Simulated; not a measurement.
# Zr4O4S4, a composed functional: a self-consistent calculation at fixed positions

Program: an electronic-structure code (development build), plane waves with its own PAW datasets. The cell matches entry 9009070 of the Crystallography Open Database, at 1.005 times its volume per atom.

## Input

Lengths are in Å, energies in eV and positions fractional. Keys for the starting density, mixing and convergence are left out.

```yaml
crystal:
  lattice:
    - [5.70523874, 0.0, 0.0]
    - [0.0, 5.70523874, 0.0]
    - [0.0, 0.0, 5.70523874]
  atoms:
    - { symbol: Zr, position: [0.307, 0.307, 0.307] }
    - { symbol: Zr, position: [0.193, 0.693, 0.807] }
    - { symbol: Zr, position: [0.807, 0.193, 0.693] }
    - { symbol: Zr, position: [0.693, 0.807, 0.193] }
    - { symbol: O, position: [0.928, 0.928, 0.928] }
    - { symbol: O, position: [0.572, 0.072, 0.428] }
    - { symbol: O, position: [0.428, 0.572, 0.072] }
    - { symbol: O, position: [0.072, 0.428, 0.572] }
    - { symbol: S, position: [0.572, 0.572, 0.572] }
    - { symbol: S, position: [0.928, 0.428, 0.072] }
    - { symbol: S, position: [0.072, 0.928, 0.428] }
    - { symbol: S, position: [0.428, 0.072, 0.928] }
kpoints:
  mp_grid: { grid: [3, 3, 3], shift: [0.0, 0.0, 0.0] }
magnetization:
  spin_polarized: false
scf:
  occupations: { method: fermi_dirac }
  lower_state_search: "off"
hamiltonian:
  pseudopotentials: { kind: paw }
  xc: { exchange: r2scan, correlation: pbesol }
basis:
  ecutwfc: 500
```

## Result

- Free energy: -22745.5880 eV per cell, -1895.4657 eV per atom (its zero depends on the PAW datasets)
- Energy extrapolated to zero smearing: -22745.5880 eV per cell
- Valence electrons: 96
- k-points at the start of the run: 4
- Spin: not polarised

Electrons near each atom are the smooth valence density's integral over a sphere (radii in Å: Zr 1.40, O 0.95, S 1.32). The spheres may overlap, only waves up to 11 Å⁻¹ are summed, and the values aren't ionic charges.

| Atom | Electrons |
|---|---|
| Zr 1 | 10.02 |
| Zr 2 | 10.02 |
| Zr 3 | 10.02 |
| Zr 4 | 10.02 |
| O 5 | 5.79 |
| O 6 | 5.79 |
| O 7 | 5.79 |
| O 8 | 5.79 |
| S 9 | 5.58 |
| S 10 | 5.58 |
| S 11 | 5.58 |
| S 12 | 5.58 |

Long-wave Fourier components of the smooth valence density, as its integral over the cell times exp(-iG·r), in electrons:

| h k l | d, Å | Re | Im |
|---|---|---|---|
| 0 1 1 | 4.034 | 0.00 | 12.0 |
| 0 1 -1 | 4.034 | 0.00 | 12.0 |
| 1 0 1 | 4.034 | 0.00 | 12.0 |
| 1 0 -1 | 4.034 | 0.00 | -12.0 |
| 1 1 0 | 4.034 | 0.00 | 12.0 |
| 1 -1 0 | 4.034 | 0.00 | 12.0 |
| 1 1 1 | 3.294 | 3.66 | 18.5 |
| 1 1 -1 | 3.294 | 3.66 | -18.5 |
| 1 -1 1 | 3.294 | 3.66 | -18.5 |
| 1 -1 -1 | 3.294 | 3.66 | 18.5 |
| 0 0 2 | 2.853 | 0.60 | 0.00 |
| 0 2 0 | 2.853 | 0.60 | 0.00 |
| 2 0 0 | 2.853 | 0.60 | 0.00 |
| 0 1 2 | 2.551 | 0.00 | 12.5 |

This state isn't known to be the ground state.
